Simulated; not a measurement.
# I8Ce2Sm2, a composed functional: a self-consistent calculation at fixed positions

Program: an electronic-structure code (development build), plane waves with its own PAW datasets. The cell is strained, with displaced atoms. It was generated, and needn't be a real material.

## Input

Lengths are in Å, energies in eV and positions fractional. Keys for the starting density, mixing and convergence are left out.

```yaml
crystal:
  lattice:
    - [-1.592522, 0.016525, 8.110871]
    - [7.103945, 0.058654, 0.001215]
    - [2.814377, 7.172466, 4.082068]
  atoms:
    - { symbol: I, position: [0.834976, 0.720614, 0.638938] }
    - { symbol: I, position: [0.573403, 0.173209, 0.668479] }
    - { symbol: I, position: [0.198662, 0.376861, 0.351544] }
    - { symbol: I, position: [0.471482, 0.874933, 0.35536] }
    - { symbol: I, position: [0.744889, 0.536973, 0.094701] }
    - { symbol: I, position: [0.119203, 0.860376, 0.125935] }
    - { symbol: I, position: [0.266957, 0.487502, 0.893958] }
    - { symbol: I, position: [0.889268, 0.146423, 0.843122] }
    - { symbol: Ce, position: [0.463385, 0.74669, 0.016933] }
    - { symbol: Ce, position: [0.530153, 0.29224, 0.953838] }
    - { symbol: Sm, position: [0.139211, 0.933378, 0.701994] }
    - { symbol: Sm, position: [0.842315, 0.120084, 0.296858] }
kpoints:
  mp_grid: { grid: [3, 3, 3], shift: [0.5, 0.5, 0.5] }
magnetization:
  spin_polarized: false
scf:
  occupations: { method: fermi_dirac }
  lower_state_search: "off"
hamiltonian:
  pseudopotentials: { kind: paw }
  xc:
    exchange: { pbe: { weight: 1.0, kappa: 1.025, mu: 0.2221 } }
    correlation: pbesol
basis:
  ecutwfc: 420
```

## Result

- Free energy: -89954.1483 eV per cell, -7496.1790 eV per atom (its zero depends on the PAW datasets)
- Energy extrapolated to zero smearing: -89953.0980 eV per cell
- Valence electrons: 192
- k-points at the start of the run: 14
- Spin: not polarised

Electrons near each atom are the smooth valence density's integral over a sphere (radii in Å: I 1.40, Ce 1.40, Sm 1.40). The spheres may overlap, only waves up to 11 Å⁻¹ are summed, and the values aren't ionic charges.

| Atom | Electrons |
|---|---|
| I 1 | 15.22 |
| I 2 | 15.25 |
| I 3 | 15.23 |
| I 4 | 15.19 |
| I 5 | 15.21 |
| I 6 | 15.19 |
| I 7 | 15.25 |
| I 8 | 15.22 |
| Ce 9 | 9.54 |
| Ce 10 | 9.53 |
| Sm 11 | 13.76 |
| Sm 12 | 13.72 |

Long-wave Fourier components of the smooth valence density, as its integral over the cell times exp(-iG·r), in electrons:

| h k l | d, Å | Re | Im |
|---|---|---|---|
| 0 0 1 | 7.134 | 19.2 | 5.22 |
| 1 0 1 | 7.074 | -9.85 | -0.76 |
| 1 0 0 | 7.029 | 1.96 | 2.77 |
| 0 1 1 | 6.307 | -12.3 | 7.48 |
| 0 1 0 | 6.220 | 12.6 | 0.04 |
| 1 -1 0 | 5.875 | -1.26 | 3.70 |
| 1 1 1 | 4.845 | 7.54 | 1.58 |
| 1 -1 -1 | 4.556 | -13.4 | -11.8 |
| 1 -1 1 | 4.514 | 22.7 | 2.65 |
| 1 0 2 | 4.116 | 4.86 | -12.5 |
| 1 0 -1 | 4.090 | 6.06 | -5.05 |
| 2 0 1 | 4.056 | -7.69 | 5.05 |
| 1 1 2 | 4.040 | -20.3 | -9.16 |
| 1 1 0 | 3.978 | 17.4 | 8.53 |

This state isn't known to be the ground state.
